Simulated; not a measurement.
# Fe2Ni4Se8, a composed functional: a self-consistent calculation at fixed positions

Program: an electronic-structure code (development build), plane waves with its own PAW datasets. The cell is a known structure type with other elements put in, then strained and with its atoms displaced. It was generated, and needn't be a real material.

## Input

Lengths are in Å, energies in eV and positions fractional. Keys for the starting density, mixing and convergence are left out.

```yaml
crystal:
  lattice:
    - [-0.00088, 4.633284, 4.975183]
    - [4.910435, 8.2e-05, 4.974221]
    - [4.932915, 4.654803, -0.022399]
  atoms:
    - { symbol: Fe, position: [0.160498, 0.102477, 0.059161] }
    - { symbol: Fe, position: [0.862851, 0.860227, 0.893446] }
    - { symbol: Ni, position: [0.489968, 0.485079, 0.540006] }
    - { symbol: Ni, position: [0.008172, 0.518248, 0.506328] }
    - { symbol: Ni, position: [0.519939, 0.47688, 0.980346] }
    - { symbol: Ni, position: [0.480738, 0.01076, 0.487913] }
    - { symbol: Se, position: [0.272173, 0.257174, 0.294696] }
    - { symbol: Se, position: [0.217924, 0.764389, 0.790973] }
    - { symbol: Se, position: [0.270334, 0.265884, 0.67837] }
    - { symbol: Se, position: [0.733605, 0.249904, 0.763854] }
    - { symbol: Se, position: [0.73506, 0.232497, 0.265216] }
    - { symbol: Se, position: [0.686163, 0.750066, 0.752527] }
    - { symbol: Se, position: [0.306428, 0.706768, 0.248879] }
    - { symbol: Se, position: [0.743684, 0.716368, 0.257368] }
kpoints:
  mp_grid: { grid: [3, 3, 3], shift: [0.5, 0.5, 0.0] }
magnetization:
  spin_polarized: false
scf:
  occupations: { method: gaussian, width: 0.1935 }
  lower_state_search: "off"
hamiltonian:
  pseudopotentials: { kind: paw }
  xc: { exchange: r2scan, correlation: pbe }
basis:
  ecutwfc: 500
```

## Result

- Free energy: -76167.4484 eV per cell, -5440.5320 eV per atom (its zero depends on the PAW datasets)
- Energy extrapolated to zero smearing: -76167.3708 eV per cell
- Valence electrons: 232
- k-points at the start of the run: 14
- Spin: not polarised

Electrons near each atom are the smooth valence density's integral over a sphere (radii in Å: Fe 1.40, Ni 1.38, Se 1.40). The spheres may overlap, only waves up to 11 Å⁻¹ are summed, and the values aren't ionic charges.

| Atom | Electrons |
|---|---|
| Fe 1 | 15.84 |
| Fe 2 | 16.79 |
| Ni 3 | 18.23 |
| Ni 4 | 18.19 |
| Ni 5 | 18.35 |
| Ni 6 | 18.91 |
| Se 7 | 15.81 |
| Se 8 | 15.53 |
| Se 9 | 15.90 |
| Se 10 | 15.53 |
| Se 11 | 15.15 |
| Se 12 | 15.43 |
| Se 13 | 15.37 |
| Se 14 | 15.41 |

Long-wave Fourier components of the smooth valence density, as its integral over the cell times exp(-iG·r), in electrons:

| h k l | d, Å | Re | Im |
|---|---|---|---|
| 0 0 1 | 5.619 | -14.6 | 7.93 |
| 1 1 1 | 5.585 | 29.4 | -1.08 |
| 0 1 0 | 5.584 | -17.8 | -1.40 |
| 1 0 0 | 5.584 | -30.1 | -2.84 |
| 1 1 0 | 4.986 | -1.81 | 5.95 |
| 0 1 1 | 4.922 | 7.81 | 11.2 |
| 1 0 1 | 4.644 | 4.86 | 9.99 |
| 1 0 -1 | 3.511 | 23.2 | 6.44 |
| 1 2 1 | 3.494 | -22.7 | -11.0 |
| 0 1 -1 | 3.406 | 24.8 | 11.2 |
| 2 1 1 | 3.391 | -28.4 | -6.66 |
| 1 1 2 | 3.385 | -27.2 | 3.44 |
| 1 -1 0 | 3.370 | 24.8 | -8.89 |
| 1 1 -1 | 2.991 | 47.3 | -12.1 |

This state isn't known to be the ground state.
